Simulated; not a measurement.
# Ba4Cr4S8, PBEsol with on-site exact exchange: a self-consistent calculation at fixed positions

Program: an electronic-structure code (development build), plane waves with its own PAW datasets. The cell is a known structure type with other elements put in, at an estimated volume. It was generated, and needn't be a real material.

## Input

Lengths are in Å, energies in eV and positions fractional. Keys for the starting density, mixing and convergence are left out.

```yaml
crystal:
  lattice:
    - [4.65845941, 9.1099885, 0.0]
    - [4.65845941, -9.1099885, 0.0]
    - [0.03531012, 0.0, 4.66203678]
  atoms:
    - { symbol: Ba, position: [0.4738, 0.2762, 0.25] }
    - { symbol: Ba, position: [0.9738, 0.7762, 0.25] }
    - { symbol: Ba, position: [0.0262, 0.2238, 0.75] }
    - { symbol: Ba, position: [0.5262, 0.7238, 0.75] }
    - { symbol: Cr, position: [0.1719, 0.5781, 0.25] }
    - { symbol: Cr, position: [0.6719, 0.0781, 0.25] }
    - { symbol: Cr, position: [0.3281, 0.9219, 0.75] }
    - { symbol: Cr, position: [0.8281, 0.4219, 0.75] }
    - { symbol: S, position: [0.2995, 0.4505, 0.25] }
    - { symbol: S, position: [0.7995, 0.9505, 0.25] }
    - { symbol: S, position: [0.2005, 0.0495, 0.75] }
    - { symbol: S, position: [0.7005, 0.5495, 0.75] }
    - { symbol: S, position: [0.375, 0.875, 0.25] }
    - { symbol: S, position: [0.875, 0.375, 0.25] }
    - { symbol: S, position: [0.125, 0.625, 0.75] }
    - { symbol: S, position: [0.625, 0.125, 0.75] }
kpoints:
  mp_grid: { grid: [2, 2, 4], shift: [0.5, 0.5, 0.5] }
magnetization:
  spin_polarized: true
scf:
  occupations: { method: fermi_dirac }
hamiltonian:
  pseudopotentials: { kind: paw }
  xc: pbesol
  hubbard:
    projectors: all-electron-ortho-atomic
    sites: [{ species: Cr, l: d, exx: { coeff: 0.14 } }]
basis:
  ecutwfc: 420
```

## Result

- Free energy: -43936.2734 eV per cell, -2746.0171 eV per atom (its zero depends on the PAW datasets)
- Energy extrapolated to zero smearing: -43936.2288 eV per cell
- Valence electrons: 144
- k-points at the start of the run: 6
- Spin: collinear
- Total spin moment of the cell: about 16.0 μB

Electrons near each atom are the smooth valence density's integral over a sphere (radii in Å: Ba 1.40, Cr 1.40, S 1.32). The spheres may overlap, only waves up to 11 Å⁻¹ are summed, and the values aren't ionic charges. The spin moments are the program's own, from other spheres that don't overlap.

| Atom | Electrons | Spin moment, μB |
|---|---|---|
| Ba 1 | 7.32 | 0.03 |
| Ba 2 | 7.32 | 0.03 |
| Ba 3 | 7.32 | 0.03 |
| Ba 4 | 7.32 | 0.03 |
| Cr 5 | 13.26 | 3.22 |
| Cr 6 | 13.26 | 3.22 |
| Cr 7 | 13.26 | 3.22 |
| Cr 8 | 13.26 | 3.22 |
| S 9 | 5.34 | 0.01 |
| S 10 | 5.34 | 0.01 |
| S 11 | 5.34 | 0.01 |
| S 12 | 5.34 | 0.01 |
| S 13 | 5.43 | -0.09 |
| S 14 | 5.43 | -0.09 |
| S 15 | 5.43 | -0.09 |
| S 16 | 5.43 | -0.09 |

Long-wave Fourier components of the smooth valence density, as its integral over the cell times exp(-iG·r), in electrons:

| h k l | d, Å | Re | Im |
|---|---|---|---|
| 1 -1 0 | 9.110 | -41.9 | 0.00 |
| 2 -2 0 | 4.555 | 10.3 | 0.00 |
| 1 -1 1 | 4.150 | 17.4 | 0.00 |
| 1 -1 -1 | 4.150 | -17.4 | 0.00 |
| 0 2 0 | 4.147 | 17.4 | 0.00 |
| 2 0 0 | 4.147 | -17.4 | 0.00 |
| 1 1 1 | 3.308 | 56.0 | 0.00 |
| 1 1 -1 | 3.283 | -55.6 | 0.00 |
| 2 -2 1 | 3.258 | -34.3 | 0.00 |
| 2 -2 -1 | 3.258 | 34.3 | 0.00 |
| 3 -1 0 | 3.257 | 34.3 | 0.00 |
| 1 -3 0 | 3.257 | -34.3 | 0.00 |
| 0 2 1 | 3.109 | -9.30 | 0.00 |
| 2 0 1 | 3.109 | -9.30 | 0.00 |

This state isn't known to be the ground state.
